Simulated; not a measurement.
# Pb2Mg4, r2SCAN0: a self-consistent calculation at fixed positions

Program: an electronic-structure code (development build), plane waves with its own PAW datasets. The cell is strained, with displaced atoms. It was generated, and needn't be a real material.

## Input

Lengths are in Å, energies in eV and positions fractional. Keys for the starting density, mixing and convergence are left out.

```yaml
crystal:
  lattice:
    - [-7.016885, 3.408566, 3.512228]
    - [3.578989, 0.030402, 3.622919]
    - [3.569497, 3.490779, 0.039895]
  atoms:
    - { symbol: Pb, position: [0.997474, 0.023122, 0.973811] }
    - { symbol: Pb, position: [0.492, 0.491787, 0.487653] }
    - { symbol: Mg, position: [0.138854, 0.413061, 0.342607] }
    - { symbol: Mg, position: [0.630351, 0.864518, 0.880492] }
    - { symbol: Mg, position: [0.380148, 0.128338, 0.109916] }
    - { symbol: Mg, position: [0.863533, 0.604813, 0.618605] }
kpoints:
  mp_grid: { grid: [1, 3, 3], shift: [0, 0, 0] }
magnetization:
  spin_polarized: false
scf:
  occupations: { method: fermi_dirac }
hamiltonian:
  pseudopotentials: { kind: paw }
  xc: r2scan0
basis:
  ecutwfc: 500
```

## Result

The hybrid ran on the mesh above. Its free energy and density were then corrected to a 3×4×4 mesh, by adding the change that an r2SCAN run showed between the two meshes.

- Free energy: -31542.5460 eV per cell, -5257.0910 eV per atom (its zero depends on the PAW datasets)
- Valence electrons: 68
- k-points at the start of the run: 5
- Spin: not polarised

Electrons near each atom are the smooth valence density's integral over a sphere (radii in Å: Pb 1.40, Mg 1.40). The spheres may overlap, only waves up to 11 Å⁻¹ are summed, and the values aren't ionic charges.

| Atom | Electrons |
|---|---|
| Pb 1 | 12.21 |
| Pb 2 | 12.25 |
| Mg 3 | 8.73 |
| Mg 4 | 8.71 |
| Mg 5 | 8.72 |
| Mg 6 | 8.72 |

Long-wave Fourier components of the smooth valence density, as the integral over the cell of the density times exp(-iG·r), in electrons:

| h k l | d, Å | Re | Im |
|---|---|---|---|
| 1 0 0 | 8.052 | -1.00 | -0.09 |
| 0 1 0 | 4.322 | -2.45 | -1.03 |
| 1 -1 -1 | 4.310 | 0.03 | 0.64 |
| 0 0 1 | 4.206 | 1.60 | -0.04 |
| 0 1 1 | 4.127 | 21.7 | 1.60 |
| 1 -1 0 | 4.078 | 18.7 | 1.46 |
| 1 0 -1 | 4.066 | 21.0 | -1.98 |
| 2 0 0 | 4.026 | 16.9 | 1.34 |
| 1 1 0 | 3.585 | -11.8 | 0.84 |
| 2 -1 -1 | 3.540 | -12.2 | 2.86 |
| 1 0 1 | 3.462 | -12.6 | 1.02 |
| 1 1 1 | 3.253 | 1.55 | -0.68 |
| 2 0 -1 | 3.240 | 2.68 | -2.04 |
| 2 -1 0 | 3.202 | -0.83 | 2.38 |

This state isn't known to be the ground state.
